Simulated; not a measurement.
# Bi4Fe4O12, r2SCAN: a self-consistent calculation at fixed positions

Program: an electronic-structure code (development build), plane waves with its own PAW datasets. The cell is disordered. It was generated, and needn't be a real material.

## Input

Lengths are in Å, energies in eV and positions fractional. Keys for the starting density, mixing and convergence are left out.

```yaml
crystal:
  lattice:
    - [6.086894, -0.352386, -0.33881]
    - [1.336506, 6.714678, -0.938938]
    - [-1.503685, 0.5818, 6.704875]
  atoms:
    - { symbol: Bi, position: [0.719293, 0.478992, 0.47968] }
    - { symbol: Bi, position: [0.421599, 0.845964, 0.048367] }
    - { symbol: Bi, position: [0.923122, 0.795973, 0.013049] }
    - { symbol: Bi, position: [0.158512, 0.162221, 0.25816] }
    - { symbol: Fe, position: [0.088935, 0.394373, 0.912552], spin: 4.0 }
    - { symbol: Fe, position: [0.852885, 0.100045, 0.664238], spin: 4.0 }
    - { symbol: Fe, position: [0.201579, 0.623368, 0.646057], spin: 4.0 }
    - { symbol: Fe, position: [0.660138, 0.466579, 0.000464], spin: 4.0 }
    - { symbol: O, position: [0.741699, 0.888402, 0.35175] }
    - { symbol: O, position: [0.241897, 0.084308, 0.799399] }
    - { symbol: O, position: [0.808817, 0.14439, 0.988993] }
    - { symbol: O, position: [0.971573, 0.605613, 0.309241] }
    - { symbol: O, position: [0.781657, 0.148868, 0.315206] }
    - { symbol: O, position: [0.425845, 0.362816, 0.18267] }
    - { symbol: O, position: [0.511626, 0.022179, 0.472487] }
    - { symbol: O, position: [0.07026, 0.910229, 0.464273] }
    - { symbol: O, position: [0.402021, 0.282879, 0.76476] }
    - { symbol: O, position: [0.104068, 0.289475, 0.584465] }
    - { symbol: O, position: [0.432452, 0.769383, 0.429689] }
    - { symbol: O, position: [0.591835, 0.876398, 0.717631] }
kpoints:
  mp_grid: { grid: [3, 3, 3], shift: [0.5, 0.0, 0.5] }
magnetization:
  spin_polarized: true
scf:
  occupations: { method: fermi_dirac, width: 0.0796 }
hamiltonian:
  pseudopotentials: { kind: paw }
  xc: r2scan
basis:
  ecutwfc: 500
```

## Result

- Free energy: -74371.0928 eV per cell, -3718.5546 eV per atom (its zero depends on the PAW datasets)
- Energy extrapolated to zero smearing: -74371.0145 eV per cell
- Valence electrons: 196
- k-points at the start of the run: 14
- Spin: collinear
- Total spin moment of the cell: about 16.4 μB

Electrons near each atom are the smooth valence density's integral over a sphere (radii in Å: Bi 1.40, Fe 1.40, O 0.95). The spheres may overlap, only waves up to 11 Å⁻¹ are summed, and the values aren't ionic charges. The spin moments are the program's own, from other spheres that don't overlap.

| Atom | Electrons | Spin moment, μB |
|---|---|---|
| Bi 1 | 12.57 | -0.02 |
| Bi 2 | 12.75 | -0.02 |
| Bi 3 | 12.74 | -0.02 |
| Bi 4 | 12.61 | 0.01 |
| Fe 5 | 15.02 | 3.37 |
| Fe 6 | 14.91 | 3.58 |
| Fe 7 | 14.77 | 3.44 |
| Fe 8 | 14.93 | 3.33 |
| O 9 | 5.35 | 0.71 |
| O 10 | 5.43 | -0.07 |
| O 11 | 5.52 | 0.22 |
| O 12 | 5.48 | 0.12 |
| O 13 | 5.44 | -0.03 |
| O 14 | 5.50 | 0.09 |
| O 15 | 5.41 | 1.01 |
| O 16 | 5.38 | -0.58 |
| O 17 | 5.35 | -0.63 |
| O 18 | 5.53 | -0.16 |
| O 19 | 5.39 | 0.76 |
| O 20 | 5.36 | 0.87 |

Long-wave Fourier components of the smooth valence density, as the integral over the cell of the density times exp(-iG·r), in electrons:

| h k l | d, Å | Re | Im |
|---|---|---|---|
| 0 1 0 | 6.828 | 0.83 | -8.50 |
| 0 0 1 | 6.618 | 2.78 | 7.52 |
| 1 0 0 | 5.824 | 14.9 | 5.14 |
| 1 0 -1 | 5.098 | -10.9 | -7.35 |
| 0 1 -1 | 4.889 | -16.6 | 2.99 |
| 1 1 0 | 4.730 | 1.11 | -7.87 |
| 0 1 1 | 4.626 | -5.69 | -7.21 |
| 1 1 -1 | 4.418 | 3.84 | -7.53 |
| 1 -1 0 | 4.182 | -1.67 | 14.5 |
| 1 0 1 | 3.888 | 6.16 | 7.49 |
| 1 -1 -1 | 3.818 | 29.1 | 2.02 |
| 1 1 1 | 3.454 | -18.1 | -2.55 |
| 0 2 0 | 3.414 | 6.26 | 4.74 |
| 0 0 2 | 3.309 | 18.6 | -1.64 |

This state isn't known to be the ground state.
